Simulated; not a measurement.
# OsC3H9F, a composed functional: a self-consistent calculation at fixed positions

Program: an electronic-structure code (development build), plane waves with its own PAW datasets. The system is an isolated atom, molecule or cluster in a periodic box.

## Input

Lengths are in Å, energies in eV and positions fractional. Keys for the starting density, mixing and convergence are left out.

```yaml
crystal:
  lattice:
    - [15.952397, 0.0, 0.0]
    - [0.0, 17.038843, 0.0]
    - [0.0, 0.0, 17.194955]
  atoms:
    - { symbol: Os, position: [0.489009406, 0.505235441, 0.508037954] }
    - { symbol: C, position: [0.449519296, 0.388218166, 0.531897772] }
    - { symbol: H, position: [0.506484501, 0.348452028, 0.546179025] }
    - { symbol: H, position: [0.400333157, 0.38377407, 0.5828295] }
    - { symbol: H, position: [0.408231011, 0.366790935, 0.488408384] }
    - { symbol: C, position: [0.436163682, 0.590530885, 0.596015988] }
    - { symbol: H, position: [0.458683689, 0.578566459, 0.654711551] }
    - { symbol: H, position: [0.457262415, 0.651547972, 0.577245375] }
    - { symbol: H, position: [0.372183523, 0.597905573, 0.58504863] }
    - { symbol: C, position: [0.455413867, 0.549153965, 0.387895437] }
    - { symbol: H, position: [0.476072234, 0.5010246, 0.345288449] }
    - { symbol: H, position: [0.379784152, 0.539038687, 0.391743081] }
    - { symbol: H, position: [0.465274476, 0.609563084, 0.371856164] }
    - { symbol: F, position: [0.627816477, 0.510946768, 0.516003788] }
kpoints:
  mp_grid: { grid: [1, 1, 1], shift: [0.0, 0.0, 0.0] }
magnetization:
  spin_polarized: false
scf:
  occupations: { method: gaussian, width: 0.1308 }
  lower_state_search: "off"
hamiltonian:
  pseudopotentials: { kind: paw }
  xc: { exchange: r2scan, correlation: pbesol }
basis:
  ecutwfc: 500
```

## Result

- Free energy: -13120.1514 eV per cell, -937.1537 eV per atom (its zero depends on the PAW datasets)
- Energy extrapolated to zero smearing: -13120.1514 eV per cell
- Valence electrons: 44
- k-points at the start of the run: 1
- Spin: not polarised

Electrons near each atom are the smooth valence density's integral over a sphere (radii in Å: Os 1.40, C 1.06, H 0.66, F 0.96). The spheres may overlap, only waves up to 11 Å⁻¹ are summed, and the values aren't ionic charges.

| Atom | Electrons |
|---|---|
| Os 1 | 14.46 |
| C 2 | 4.30 |
| H 3 | 0.79 |
| H 4 | 0.78 |
| H 5 | 0.91 |
| C 6 | 4.34 |
| H 7 | 0.87 |
| H 8 | 0.82 |
| H 9 | 0.94 |
| C 10 | 4.16 |
| H 11 | 0.81 |
| H 12 | 0.74 |
| H 13 | 0.88 |
| F 14 | 6.61 |

Long-wave Fourier components of the smooth valence density, as its integral over the cell times exp(-iG·r), in electrons:

| h k l | d, Å | Re | Im |
|---|---|---|---|
| 0 0 1 | 17.195 | -39.8 | 2.32 |
| 0 1 0 | 17.039 | -39.6 | 2.30 |
| 1 0 0 | 15.952 | -39.3 | -2.98 |
| 0 1 1 | 12.103 | 36.0 | -2.63 |
| 0 1 -1 | 12.103 | 35.9 | 0.28 |
| 1 0 1 | 11.695 | 35.6 | -0.06 |
| 1 0 -1 | 11.695 | 35.3 | 3.66 |
| 1 1 0 | 11.645 | 35.6 | -0.25 |
| 1 -1 0 | 11.645 | 35.0 | 3.68 |
| 1 1 1 | 9.642 | -31.9 | 1.43 |
| 1 1 -1 | 9.642 | -31.9 | -0.97 |
| 1 -1 1 | 9.642 | -31.8 | -0.66 |
| 1 -1 -1 | 9.642 | -32.3 | -2.63 |
| 0 0 2 | 8.598 | 29.5 | -5.11 |

This state isn't known to be the ground state.
